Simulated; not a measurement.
# O2Rb2Pd, PBE: a self-consistent calculation at fixed positions

Program: an electronic-structure code (development build), plane waves with its own PAW datasets. The cell is a known structure type with other elements put in, at an estimated volume. It was generated, and needn't be a real material.

## Input

Lengths are in Å, energies in eV and positions fractional. Keys for the starting density, mixing and convergence are left out.

```yaml
crystal:
  lattice:
    - [0.0, 4.014404, 0.0]
    - [4.014404, 0.0, 0.0]
    - [2.007202, 2.007202, -6.896416]
  atoms:
    - { symbol: O, position: [0.138, 0.138, 0.724] }
    - { symbol: O, position: [0.862, 0.862, 0.276] }
    - { symbol: Rb, position: [0.338, 0.338, 0.324] }
    - { symbol: Rb, position: [0.662, 0.662, 0.676] }
    - { symbol: Pd, position: [0.0, 0.0, 0.0] }
kpoints:
  mp_grid: { grid: [5, 5, 3], shift: [0.0, 0.0, 0.5] }
magnetization:
  spin_polarized: false
scf:
  occupations: { method: fermi_dirac }
  lower_state_search: "off"
hamiltonian:
  pseudopotentials: { kind: paw }
  xc: pbe
basis:
  ecutwfc: 420
```

## Result

- Free energy: -14641.5041 eV per cell, -2928.3008 eV per atom (its zero depends on the PAW datasets)
- Energy extrapolated to zero smearing: -14641.3739 eV per cell
- Valence electrons: 48
- k-points at the start of the run: 24
- Spin: not polarised

Electrons near each atom are the smooth valence density's integral over a sphere (radii in Å: O 0.95, Rb 1.40, Pd 1.40). The spheres may overlap, only waves up to 11 Å⁻¹ are summed, and the values aren't ionic charges.

| Atom | Electrons |
|---|---|
| O 1 | 5.56 |
| O 2 | 5.56 |
| Rb 3 | 7.51 |
| Rb 4 | 7.51 |
| Pd 5 | 17.48 |

Long-wave Fourier components of the smooth valence density, as its integral over the cell times exp(-iG·r), in electrons:

| h k l | d, Å | Re | Im |
|---|---|---|---|
| 0 0 1 | 6.896 | 7.81 | 0.00 |
| 0 1 0 | 3.854 | 14.5 | 0.00 |
| 0 1 1 | 3.854 | 14.5 | 0.00 |
| 1 0 0 | 3.854 | 14.5 | 0.00 |
| 1 0 1 | 3.854 | 14.5 | 0.00 |
| 0 0 2 | 3.448 | -2.34 | 0.00 |
| 0 1 2 | 3.024 | 12.3 | 0.00 |
| 0 1 -1 | 3.024 | 12.3 | 0.00 |
| 1 0 2 | 3.024 | 12.3 | 0.00 |
| 1 0 -1 | 3.024 | 12.3 | 0.00 |
| 1 1 1 | 2.839 | 27.3 | 0.00 |
| 1 -1 0 | 2.839 | 27.3 | 0.00 |
| 1 1 0 | 2.625 | 5.72 | 0.00 |
| 1 1 2 | 2.625 | 5.72 | 0.00 |

This state isn't known to be the ground state.
